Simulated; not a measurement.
# Si2Ag2Hg, a composed functional: a self-consistent calculation at fixed positions

Program: an electronic-structure code (development build), plane waves with its own PAW datasets. The cell is a known structure type with other elements put in, at an estimated volume. It was generated, and needn't be a real material.

## Input

Lengths are in Å, energies in eV and positions fractional. Keys for the starting density, mixing and convergence are left out.

```yaml
crystal:
  lattice:
    - [0.0, 4.356321, 0.0]
    - [4.356321, 0.0, 0.0]
    - [2.178161, 2.178161, -5.211672]
  atoms:
    - { symbol: Si, position: [0.389, 0.389, 0.222] }
    - { symbol: Si, position: [0.611, 0.611, 0.778] }
    - { symbol: Ag, position: [0.75, 0.25, 0.5] }
    - { symbol: Ag, position: [0.25, 0.75, 0.5] }
    - { symbol: Hg, position: [0.0, 0.0, 0.0] }
kpoints:
  mp_grid: { grid: [5, 5, 4], shift: [0.0, 0.0, 0.5] }
magnetization:
  spin_polarized: false
scf:
  occupations: { method: fermi_dirac }
  lower_state_search: "off"
hamiltonian:
  pseudopotentials: { kind: paw }
  xc: { exchange: r2scan, correlation: pbesol }
basis:
  ecutwfc: 500
```

## Result

- Free energy: -30347.4166 eV per cell, -6069.4833 eV per atom (its zero depends on the PAW datasets)
- Energy extrapolated to zero smearing: -30347.3721 eV per cell
- Valence electrons: 66
- k-points at the start of the run: 30
- Spin: not polarised

Electrons near each atom are the smooth valence density's integral over a sphere (radii in Å: Si 1.40, Ag 1.40, Hg 1.40). The spheres may overlap, only waves up to 11 Å⁻¹ are summed, and the values aren't ionic charges.

| Atom | Electrons |
|---|---|
| Si 1 | 3.31 |
| Si 2 | 3.31 |
| Ag 3 | 18.15 |
| Ag 4 | 18.15 |
| Hg 5 | 18.49 |

Long-wave Fourier components of the smooth valence density, as its integral over the cell times exp(-iG·r), in electrons:

| h k l | d, Å | Re | Im |
|---|---|---|---|
| 0 0 1 | 5.212 | -15.0 | 0.00 |
| 0 1 0 | 4.019 | 12.2 | 0.00 |
| 0 1 1 | 4.019 | 12.2 | 0.00 |
| 1 0 0 | 4.019 | 12.2 | 0.00 |
| 1 0 1 | 4.019 | 12.2 | 0.00 |
| 1 1 1 | 3.080 | -10.7 | 0.00 |
| 1 -1 0 | 3.080 | -10.7 | 0.00 |
| 1 0 2 | 2.716 | 12.2 | 0.00 |
| 0 1 2 | 2.716 | 12.2 | 0.00 |
| 0 1 -1 | 2.716 | 12.2 | 0.00 |
| 1 0 -1 | 2.716 | 12.2 | 0.00 |
| 1 1 0 | 2.652 | 34.3 | 0.00 |
| 1 -1 1 | 2.652 | 34.3 | 0.00 |
| 1 1 2 | 2.652 | 34.3 | 0.00 |

This state isn't known to be the ground state.
